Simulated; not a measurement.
# P3Ag3Ca3, r2SCAN: a self-consistent calculation at fixed positions

Program: an electronic-structure code (development build), plane waves with its own PAW datasets. The cell is a slab in vacuum. It was generated, and needn't be a real material.

## Input

Lengths are in Å, energies in eV and positions fractional. Keys for the starting density, mixing and convergence are left out.

```yaml
crystal:
  lattice:
    - [7.133267, 0.0, 0.0]
    - [-3.53328, 6.069769, 0.0]
    - [0.0, 0.0, 12.292657]
  atoms:
    - { symbol: P, position: [0.400304, 0.743352, 0.098443] }
    - { symbol: P, position: [0.653868, 0.382175, 0.094315] }
    - { symbol: Ag, position: [0.22934, 0.998638, 0.073512] }
    - { symbol: Ag, position: [0.802258, 0.788455, 0.0675] }
    - { symbol: Ag, position: [0.973853, 0.262142, 0.068154] }
    - { symbol: Ca, position: [0.602547, 0.9939, 0.271985] }
    - { symbol: Ca, position: [0.456945, 0.459226, 0.271115] }
    - { symbol: Ca, position: [0.003902, 0.608925, 0.253561] }
    - { symbol: P, position: [0.979466, 0.01107, 0.257093] }
kpoints:
  mp_grid: { grid: [3, 3, 1], shift: [0.5, 0.0, 0.0] }
magnetization:
  spin_polarized: false
scf:
  occupations: { method: fermi_dirac }
  lower_state_search: "off"
hamiltonian:
  pseudopotentials: { kind: paw }
  xc: r2scan
basis:
  ecutwfc: 500
```

## Result

- Free energy: -30553.6596 eV per cell, -3394.8511 eV per atom (its zero depends on the PAW datasets)
- Energy extrapolated to zero smearing: -30553.5927 eV per cell
- Valence electrons: 102
- k-points at the start of the run: 5
- Spin: not polarised

Electrons near each atom are the smooth valence density's integral over a sphere (radii in Å: P 1.39, Ag 1.40, Ca 1.40). The spheres may overlap, only waves up to 11 Å⁻¹ are summed, and the values aren't ionic charges.

| Atom | Electrons |
|---|---|
| P 1 | 4.28 |
| P 2 | 4.31 |
| Ag 3 | 17.97 |
| Ag 4 | 18.07 |
| Ag 5 | 17.87 |
| Ca 6 | 8.52 |
| Ca 7 | 8.38 |
| Ca 8 | 8.39 |
| P 9 | 4.32 |

Long-wave Fourier components of the smooth valence density, as its integral over the cell times exp(-iG·r), in electrons:

| h k l | d, Å | Re | Im |
|---|---|---|---|
| 0 0 1 | 12.293 | 55.3 | -62.0 |
| 1 0 0 | 6.165 | 16.8 | 6.07 |
| 0 0 2 | 6.146 | 7.05 | -42.1 |
| 1 -1 0 | 6.135 | 11.5 | -1.39 |
| 0 1 0 | 6.070 | 14.6 | 4.18 |
| 1 0 1 | 5.511 | 22.4 | -2.52 |
| 1 0 -1 | 5.511 | 15.0 | 7.38 |
| 1 -1 1 | 5.490 | 10.2 | -6.48 |
| 1 -1 -1 | 5.490 | 11.2 | 1.29 |
| 0 1 1 | 5.442 | 18.2 | -4.00 |
| 0 1 -1 | 5.442 | 10.9 | 5.79 |
| 1 0 2 | 4.353 | 15.5 | -15.5 |
| 1 0 -2 | 4.353 | 14.3 | 15.2 |
| 1 -1 2 | 4.342 | 5.64 | -8.97 |

This state isn't known to be the ground state.
